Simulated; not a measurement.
# O2LiCr, a composed functional: a self-consistent calculation at fixed positions

Program: an electronic-structure code (development build), plane waves with its own PAW datasets. The cell is strained, with displaced atoms. It was generated, and needn't be a real material.

## Input

Lengths are in Å, energies in eV and positions fractional. Keys for the starting density, mixing and convergence are left out.

```yaml
crystal:
  lattice:
    - [2.903977, 0.001058, 0.005874]
    - [-1.451072, 2.520926, -0.009275]
    - [0.009128, -1.693102, 4.812684]
  atoms:
    - { symbol: O, position: [0.239383, 0.496614, 0.719637], spin: 0.0 }
    - { symbol: O, position: [0.76423, 0.520938, 0.279922], spin: 0.0 }
    - { symbol: Li, position: [0.00982, 0.024458, 0.018751], spin: 0.0 }
    - { symbol: Cr, position: [0.497927, 0.004057, 0.502751], spin: 3.0 }
kpoints:
  mp_grid: { grid: [4, 5, 2], shift: [0, 0, 0] }
magnetization:
  spin_polarized: true
scf:
  occupations: { method: fermi_dirac, width: 0.0226 }
hamiltonian:
  pseudopotentials: { kind: paw }
  xc:
    exchange: pbe
    correlation: pbe
    exx: { coeff: 0.275, omega: 0.267 }
basis:
  ecutwfc: 420
```

## Result

The hybrid ran on the mesh above. Its free energy and density were then corrected to a 7×7×4 mesh, by adding the change that a PBE run showed between the two meshes.

- Free energy: -4720.0277 eV per cell, -1180.0069 eV per atom (its zero depends on the PAW datasets)
- Valence electrons: 29
- k-points at the start of the run: 22
- Spin: collinear
- Total spin moment of the cell: about 3.0 μB

Electrons near each atom are the smooth valence density's integral over a sphere (radii in Å: O 0.95, Li 1.40, Cr 1.40). The spheres may overlap, only waves up to 11 Å⁻¹ are summed, and the values aren't ionic charges. The spin moments are the program's own, from other spheres that don't overlap.

| Atom | Electrons | Spin moment, μB |
|---|---|---|
| O 1 | 5.82 | 0.03 |
| O 2 | 5.82 | 0.03 |
| Li 3 | 3.25 | 0.00 |
| Cr 4 | 14.23 | 2.44 |

Long-wave Fourier components of the smooth valence density, as the integral over the cell of the density times exp(-iG·r), in electrons:

| h k l | d, Å | Re | Im |
|---|---|---|---|
| 0 0 1 | 4.808 | -11.3 | -0.08 |
| 0 1 -1 | 2.486 | -5.54 | -0.05 |
| 1 0 0 | 2.480 | -5.80 | -0.21 |
| 1 -1 0 | 2.476 | -6.42 | -0.16 |
| 0 0 2 | 2.404 | 2.46 | -0.69 |
| 1 -1 1 | 2.380 | 2.08 | -0.21 |
| 0 1 0 | 2.377 | 1.95 | -0.04 |
| 1 0 -1 | 2.376 | 1.98 | 0.43 |
| 0 1 -2 | 2.071 | 14.5 | -0.17 |
| 1 0 1 | 2.065 | 14.5 | -0.36 |
| 1 -1 -1 | 2.058 | 14.5 | 0.96 |
| 1 -1 2 | 1.902 | -2.74 | -0.13 |
| 1 0 -2 | 1.896 | -3.15 | -0.07 |
| 0 1 1 | 1.894 | -3.38 | -0.20 |

This state isn't known to be the ground state. The atoms' spin moments are those before the correction to the finer mesh. A hybrid can settle in a wrong state on a partly filled d or f shell, so these values are doubtful.
